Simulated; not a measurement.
# Tl7Au5O2, r2SCAN: a self-consistent calculation at fixed positions

Program: an electronic-structure code (development build), plane waves with its own PAW datasets. The cell is a slab in vacuum. It was generated, and needn't be a real material.

## Input

Lengths are in Å, energies in eV and positions fractional. Keys for the starting density, mixing and convergence are left out.

```yaml
crystal:
  lattice:
    - [5.367581, 0.0, 0.0]
    - [2.914967, 9.049523, 0.0]
    - [0.0, 0.0, 23.68501293]
  atoms:
    - { symbol: Tl, position: [0.927162, 0.185163, 0.46128874] }
    - { symbol: Tl, position: [0.378155, 0.299583, 0.55817152] }
    - { symbol: Tl, position: [0.497157, 0.058486, 0.36133819] }
    - { symbol: Au, position: [0.312754, 0.387015, 0.4078272] }
    - { symbol: Au, position: [0.551673, 0.944117, 0.52160895] }
    - { symbol: Au, position: [0.69469, 0.651921, 0.35887673] }
    - { symbol: Au, position: [0.168541, 0.704718, 0.57591932] }
    - { symbol: Tl, position: [0.113473, 0.760131, 0.4253347] }
    - { symbol: Tl, position: [0.006637, 0.069781, 0.60669535] }
    - { symbol: Tl, position: [0.688933, 0.571707, 0.51118564] }
    - { symbol: Tl, position: [0.634407, 0.774839, 0.63901007] }
    - { symbol: O, position: [0.998658, 0.02767, 0.37312348] }
    - { symbol: O, position: [0.881125, 0.286614, 0.55639696] }
    - { symbol: Au, position: [0.844628, 0.409666, 0.64112327] }
kpoints:
  mp_grid: { grid: [4, 2, 1], shift: [0.0, 0.0, 0.0] }
magnetization:
  spin_polarized: false
scf:
  occupations: { method: fermi_dirac }
  lower_state_search: "off"
hamiltonian:
  pseudopotentials: { kind: paw }
  xc: r2scan
efield:
  axis: 3
  dipole_correction: true
basis:
  ecutwfc: 500
```

## Result

- Free energy: -147155.0924 eV per cell, -10511.0780 eV per atom (its zero depends on the PAW datasets)
- Energy extrapolated to zero smearing: -147155.0098 eV per cell
- Valence electrons: 198
- k-points at the start of the run: 6
- Spin: not polarised

Electrons near each atom are the smooth valence density's integral over a sphere (radii in Å: Tl 1.40, Au 1.40, O 0.95). The spheres may overlap, only waves up to 11 Å⁻¹ are summed, and the values aren't ionic charges.

| Atom | Electrons |
|---|---|
| Tl 1 | 11.13 |
| Tl 2 | 11.16 |
| Tl 3 | 11.10 |
| Au 4 | 17.65 |
| Au 5 | 17.70 |
| Au 6 | 17.66 |
| Au 7 | 17.73 |
| Tl 8 | 11.12 |
| Tl 9 | 11.20 |
| Tl 10 | 11.14 |
| Tl 11 | 11.15 |
| O 12 | 5.38 |
| O 13 | 5.53 |
| Au 14 | 17.68 |

Long-wave Fourier components of the smooth valence density, as its integral over the cell times exp(-iG·r), in electrons:

| h k l | d, Å | Re | Im |
|---|---|---|---|
| 0 0 1 | 23.685 | -160 | 3.21 |
| 0 0 2 | 11.842 | 70.9 | -7.21 |
| 0 1 0 | 9.050 | -8.09 | 7.23 |
| 0 1 1 | 8.454 | 6.80 | -8.97 |
| 0 1 -1 | 8.454 | 2.31 | 0.71 |
| 0 0 3 | 7.895 | 14.9 | 12.2 |
| 0 1 2 | 7.191 | 2.91 | 1.42 |
| 0 1 -2 | 7.191 | 3.91 | -6.17 |
| 0 1 3 | 5.949 | -15.5 | 9.67 |
| 0 1 -3 | 5.949 | -4.88 | 3.19 |
| 0 0 4 | 5.921 | -53.7 | -17.2 |
| 1 1 0 | 5.181 | -10.4 | -15.7 |
| 1 0 0 | 5.109 | -1.27 | 15.5 |
| 1 1 1 | 5.061 | 20.2 | 16.5 |

This state isn't known to be the ground state.
